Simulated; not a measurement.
# Fe4N4O12, PBE +U: a self-consistent calculation at fixed positions

Program: an electronic-structure code (development build), plane waves with its own PAW datasets. The cell is a known structure type with other elements put in, at an estimated volume. It was generated, and needn't be a real material.

## Input

Lengths are in Å, energies in eV and positions fractional. Keys for the starting density, mixing and convergence are left out.

```yaml
crystal:
  lattice:
    - [4.7922776, 8.30045893, 0.0]
    - [-2.3961388, 4.15022946, 0.0]
    - [-2.3961388, 1.38340644, 5.23023476]
  atoms:
    - { symbol: Fe, position: [0.0, 0.0, 0.0] }
    - { symbol: Fe, position: [0.5, 0.0, 0.0] }
    - { symbol: Fe, position: [0.25, 0.0, 0.5] }
    - { symbol: Fe, position: [0.75, 0.0, 0.5] }
    - { symbol: "N", position: [0.125, 0.5, 0.75] }
    - { symbol: "N", position: [0.625, 0.5, 0.75] }
    - { symbol: "N", position: [0.375, 0.5, 0.25] }
    - { symbol: "N", position: [0.875, 0.5, 0.25] }
    - { symbol: O, position: [0.26205, 0.2259, 0.75] }
    - { symbol: O, position: [0.76205, 0.2259, 0.75] }
    - { symbol: O, position: [0.125, 0.7741, 0.75] }
    - { symbol: O, position: [0.625, 0.7741, 0.75] }
    - { symbol: O, position: [0.48795, 0.5, 0.75] }
    - { symbol: O, position: [0.98795, 0.5, 0.75] }
    - { symbol: O, position: [0.23795, 0.7741, 0.25] }
    - { symbol: O, position: [0.73795, 0.7741, 0.25] }
    - { symbol: O, position: [0.375, 0.2259, 0.25] }
    - { symbol: O, position: [0.875, 0.2259, 0.25] }
    - { symbol: O, position: [0.01205, 0.5, 0.25] }
    - { symbol: O, position: [0.51205, 0.5, 0.25] }
kpoints:
  mp_grid: { grid: [3, 5, 4], shift: [0.0, 0.0, 0.0] }
magnetization:
  spin_polarized: true
scf:
  occupations: { method: fermi_dirac }
hamiltonian:
  pseudopotentials: { kind: paw }
  xc: pbe
  hubbard:
    projectors: all-electron-ortho-atomic
    sites: [{ species: Fe, l: d, u_eff: 3.14 }]
basis:
  ecutwfc: 420
```

## Result

- Free energy: -26238.9718 eV per cell, -1311.9486 eV per atom (its zero depends on the PAW datasets)
- Energy extrapolated to zero smearing: -26238.9615 eV per cell
- Valence electrons: 156
- k-points at the start of the run: 31 (the crystal's symmetry wasn't imposed)
- Spin: collinear
- Total spin moment of the cell: about 12.0 μB

Electrons near each atom are the smooth valence density's integral over a sphere (radii in Å: Fe 1.40, N 1.02, O 0.95). The spheres may overlap, only waves up to 11 Å⁻¹ are summed, and the values aren't ionic charges. The spin moments are the program's own, from other spheres that don't overlap.

| Atom | Electrons | Spin moment, μB |
|---|---|---|
| Fe 1 | 15.12 | 3.40 |
| Fe 2 | 15.12 | 3.40 |
| Fe 3 | 15.12 | 3.40 |
| Fe 4 | 15.12 | 3.40 |
| N 5 | 6.22 | -0.27 |
| N 6 | 6.22 | -0.27 |
| N 7 | 6.22 | -0.27 |
| N 8 | 6.22 | -0.27 |
| O 9 | 5.91 | -0.04 |
| O 10 | 5.91 | -0.04 |
| O 11 | 5.91 | -0.03 |
| O 12 | 5.91 | -0.03 |
| O 13 | 5.91 | -0.03 |
| O 14 | 5.91 | -0.03 |
| O 15 | 5.91 | -0.04 |
| O 16 | 5.91 | -0.04 |
| O 17 | 5.91 | -0.03 |
| O 18 | 5.91 | -0.03 |
| O 19 | 5.91 | -0.03 |
| O 20 | 5.91 | -0.03 |

Long-wave Fourier components of the smooth valence density, as its integral over the cell times exp(-iG·r), in electrons:

| h k l | d, Å | Re | Im |
|---|---|---|---|
| 2 0 -1 | 3.668 | 22.2 | 0.00 |
| 0 1 0 | 3.668 | 22.2 | 0.00 |
| 2 1 1 | 3.668 | 22.1 | 0.00 |
| 2 1 -1 | 2.851 | 67.3 | 0.00 |
| 2 0 1 | 2.851 | 66.9 | 0.00 |
| 0 1 2 | 2.851 | 66.9 | 0.00 |
| 0 0 2 | 2.615 | -15.9 | 0.00 |
| 2 0 -2 | 2.503 | 0.30 | 0.00 |
| 0 1 -1 | 2.503 | -0.30 | 0.00 |
| 2 -1 -1 | 2.396 | 30.2 | 0.00 |
| 4 1 0 | 2.396 | 30.1 | 0.00 |
| 2 2 1 | 2.396 | 30.1 | 0.00 |
| 2 -1 0 | 2.178 | -30.8 | 0.00 |
| 2 -1 -2 | 2.178 | 30.8 | 0.00 |

This state isn't known to be the ground state.
